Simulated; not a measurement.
# La4O4S4, PBE: a self-consistent calculation at fixed positions

Program: an electronic-structure code (development build), plane waves with its own PAW datasets. The cell is a crystal's, with a point defect. It was generated, and needn't be a real material.

## Input

Lengths are in Å, energies in eV and positions fractional. Keys for the starting density, mixing and convergence are left out.

```yaml
crystal:
  lattice:
    - [-0.014463, 5.981039, -0.041379]
    - [6.652569, -3.0066, 0.011906]
    - [0.007893, 0.041344, -5.979145]
  atoms:
    - { symbol: La, position: [0.341714, 0.673713, 0.999797] }
    - { symbol: La, position: [0.159496, 0.326888, 0.503954] }
    - { symbol: La, position: [0.664809, 0.327652, 0.000256] }
    - { symbol: La, position: [0.859005, 0.686244, 0.497051] }
    - { symbol: O, position: [0.380071, 0.005941, 0.606667] }
    - { symbol: S, position: [0.127441, 0.999681, 0.116605] }
    - { symbol: S, position: [0.630815, 0.994872, 0.376005] }
    - { symbol: S, position: [0.873253, 0.002375, 0.869068] }
    - { symbol: O, position: [0.500181, 0.505869, 0.736744] }
    - { symbol: O, position: [0.002649, 0.512045, 0.235956] }
    - { symbol: O, position: [0.503392, 0.496044, 0.241414] }
    - { symbol: S, position: [0.990437, 0.505343, 0.74957] }
kpoints:
  mp_grid: { grid: [4, 3, 3], shift: [0.0, 0.0, 0.0] }
magnetization:
  spin_polarized: false
scf:
  occupations: { method: fermi_dirac }
  lower_state_search: "off"
hamiltonian:
  pseudopotentials: { kind: paw }
  xc: pbe
basis:
  ecutwfc: 420
```

## Result

- Free energy: -30893.4968 eV per cell, -2574.4581 eV per atom (its zero depends on the PAW datasets)
- Energy extrapolated to zero smearing: -30893.4956 eV per cell
- Valence electrons: 92
- k-points at the start of the run: 19
- Spin: not polarised

Electrons near each atom are the smooth valence density's integral over a sphere (radii in Å: La 1.40, O 0.95, S 1.32). The spheres may overlap, only waves up to 11 Å⁻¹ are summed, and the values aren't ionic charges.

| Atom | Electrons |
|---|---|
| La 1 | 8.35 |
| La 2 | 8.32 |
| La 3 | 8.40 |
| La 4 | 8.37 |
| O 5 | 5.40 |
| S 6 | 5.35 |
| S 7 | 5.16 |
| S 8 | 5.36 |
| O 9 | 5.66 |
| O 10 | 5.68 |
| O 11 | 5.67 |
| S 12 | 6.13 |

Long-wave Fourier components of the smooth valence density, as the integral over the cell of the density times exp(-iG·r), in electrons:

| h k l | d, Å | Re | Im |
|---|---|---|---|
| 0 1 0 | 6.645 | -16.7 | 0.91 |
| 0 0 1 | 5.979 | -0.61 | -0.29 |
| 1 -1 0 | 5.464 | -0.03 | -1.24 |
| 1 0 0 | 5.444 | -0.68 | -0.39 |
| 0 1 1 | 4.451 | -1.59 | 1.55 |
| 0 1 -1 | 4.439 | -2.45 | -1.92 |
| 1 -1 1 | 4.057 | -4.45 | 1.71 |
| 1 0 1 | 4.053 | -4.01 | -0.43 |
| 1 -1 -1 | 4.010 | -3.97 | -0.14 |
| 1 0 -1 | 3.998 | -4.54 | 2.67 |
| 1 -2 0 | 3.568 | -2.33 | -0.29 |
| 1 1 0 | 3.552 | 0.42 | 0.04 |
| 0 2 0 | 3.323 | 20.1 | -0.77 |
| 1 -2 1 | 3.072 | 25.2 | -1.09 |

This state isn't known to be the ground state.
